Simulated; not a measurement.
# Dy4In2Ge4, PBE +U: a self-consistent calculation at fixed positions

Program: an electronic-structure code (development build), plane waves with its own PAW datasets. The cell is strained, with displaced atoms. It was generated, and needn't be a real material.

## Input

Lengths are in Å, energies in eV and positions fractional. Keys for the starting density, mixing and convergence are left out.

```yaml
crystal:
  lattice:
    - [7.074015, -0.024756, -0.137371]
    - [-0.024756, 7.401601, 0.067934]
    - [-0.078502, 0.038822, 3.989234]
  atoms:
    - { symbol: Dy, position: [0.149719, 0.690286, 0.505133], spin: 5.0 }
    - { symbol: Dy, position: [0.289438, 0.209125, 0.417587], spin: -5.0 }
    - { symbol: Dy, position: [0.834011, 0.29877, 0.428525], spin: 5.0 }
    - { symbol: Dy, position: [0.667964, 0.795253, 0.469443], spin: -5.0 }
    - { symbol: In, position: [0.994851, 0.949553, 0.977924] }
    - { symbol: In, position: [0.527451, 0.493877, 0.960475] }
    - { symbol: Ge, position: [0.364219, 0.857896, 0.97208] }
    - { symbol: Ge, position: [0.119737, 0.416467, 0.980281] }
    - { symbol: Ge, position: [0.597922, 0.088469, 0.02503] }
    - { symbol: Ge, position: [0.887645, 0.623528, 0.053903] }
kpoints:
  mp_grid: { grid: [3, 3, 5], shift: [0.5, 0.5, 0.5] }
magnetization:
  spin_polarized: true
scf:
  occupations: { method: fermi_dirac }
hamiltonian:
  pseudopotentials: { kind: paw }
  xc: pbe
  hubbard:
    projectors: all-electron-ortho-atomic
    sites: [{ species: Dy, l: f, u_eff: 2.7 }]
basis:
  ecutwfc: 420
```

## Result

- Free energy: -70798.8059 eV per cell, -7079.8806 eV per atom (its zero depends on the PAW datasets)
- Energy extrapolated to zero smearing: -70798.6721 eV per cell
- Valence electrons: 162
- k-points at the start of the run: 23
- Spin: collinear
- Total spin moment of the cell: about 0.1 μB

Electrons near each atom are the smooth valence density's integral over a sphere (radii in Å: Dy 1.40, In 1.40, Ge 1.40). The spheres may overlap, only waves up to 11 Å⁻¹ are summed, and the values aren't ionic charges. The spin moments are the program's own, from other spheres that don't overlap.

| Atom | Electrons | Spin moment, μB |
|---|---|---|
| Dy 1 | 18.07 | 4.90 |
| Dy 2 | 17.91 | -4.69 |
| Dy 3 | 17.88 | 4.71 |
| Dy 4 | 17.95 | -4.83 |
| In 5 | 11.70 | 0.00 |
| In 6 | 11.56 | 0.00 |
| Ge 7 | 13.24 | 0.00 |
| Ge 8 | 13.41 | 0.00 |
| Ge 9 | 13.15 | 0.00 |
| Ge 10 | 13.53 | 0.00 |

Long-wave Fourier components of the smooth valence density, as its integral over the cell times exp(-iG·r), in electrons:

| h k l | d, Å | Re | Im |
|---|---|---|---|
| 0 1 0 | 7.401 | -4.35 | 8.55 |
| 1 0 0 | 7.070 | 6.80 | -1.17 |
| 1 -1 0 | 5.128 | -14.6 | -1.05 |
| 1 1 0 | 5.096 | -18.9 | 2.82 |
| 0 0 1 | 3.986 | 5.75 | -14.9 |
| 0 2 0 | 3.700 | -22.8 | 4.58 |
| 0 1 1 | 3.537 | -8.96 | 3.53 |
| 2 0 0 | 3.535 | -9.39 | -8.51 |
| 1 0 -1 | 3.532 | -11.0 | 1.67 |
| 0 1 -1 | 3.482 | 10.8 | 4.82 |
| 1 0 1 | 3.416 | 1.74 | -2.84 |
| 1 -2 0 | 3.287 | -1.46 | 2.04 |
| 1 2 0 | 3.270 | -3.89 | 2.90 |
| 1 -1 -1 | 3.212 | 0.71 | -6.16 |

A later search on this cell and these settings reached a lower state, so the state above isn't the ground state. An open f shell has many self-consistent states, and a run often ends in a higher one.
